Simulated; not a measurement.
# SSn, PBE: a self-consistent calculation at fixed positions

Program: an electronic-structure code (development build), plane waves with its own PAW datasets. The system is an isolated atom, molecule or cluster in a periodic box.

## Input

Lengths are in Å, energies in eV and positions fractional. Keys for the starting density, mixing and convergence are left out.

```yaml
crystal:
  lattice:
    - [9.033669, 0.0, 0.0]
    - [0.0, 10.428924, 0.0]
    - [0.0, 0.0, 7.616409]
  atoms:
    - { symbol: S, position: [0.365948, 0.427074, 0.290064] }
    - { symbol: Sn, position: [0.599138, 0.537714, 0.312022] }
kpoints:
  mp_grid: { grid: [1, 1, 1], shift: [0.0, 0.0, 0.0] }
magnetization:
  spin_polarized: false
scf:
  occupations: { method: fermi_dirac }
  lower_state_search: "off"
hamiltonian:
  pseudopotentials: { kind: paw }
  xc: pbe
basis:
  ecutwfc: 420
```

## Result

- Free energy: -6925.1415 eV per cell, -3462.5707 eV per atom (its zero depends on the PAW datasets)
- Energy extrapolated to zero smearing: -6925.1415 eV per cell
- Valence electrons: 20
- k-points at the start of the run: 1
- Spin: not polarised

Electrons near each atom are the smooth valence density's integral over a sphere (radii in Å: S 1.32, Sn 1.40). The spheres may overlap, only waves up to 11 Å⁻¹ are summed, and the values aren't ionic charges.

| Atom | Electrons |
|---|---|
| S 1 | 5.09 |
| Sn 2 | 12.05 |

Long-wave Fourier components of the smooth valence density, as its integral over the cell times exp(-iG·r), in electrons:

| h k l | d, Å | Re | Im |
|---|---|---|---|
| 0 1 0 | 10.429 | -17.9 | 0.45 |
| 1 0 0 | 9.034 | -14.1 | 3.10 |
| 0 0 1 | 7.616 | -6.08 | -16.8 |
| 1 1 0 | 6.828 | 9.31 | -3.92 |
| 1 -1 0 | 6.828 | 16.1 | -2.59 |
| 0 1 1 | 6.151 | 5.91 | 14.5 |
| 0 1 -1 | 6.151 | 5.08 | -15.5 |
| 1 0 1 | 5.823 | 7.09 | 10.3 |
| 1 0 -1 | 5.823 | 1.70 | -13.6 |
| 0 2 0 | 5.215 | 12.8 | -1.45 |
| 1 1 1 | 5.084 | -6.46 | -5.83 |
| 1 1 -1 | 5.084 | 0.40 | 9.97 |
| 1 -1 1 | 5.084 | -7.20 | -12.5 |
| 1 -1 -1 | 5.084 | -2.74 | 14.8 |

This state isn't known to be the ground state.
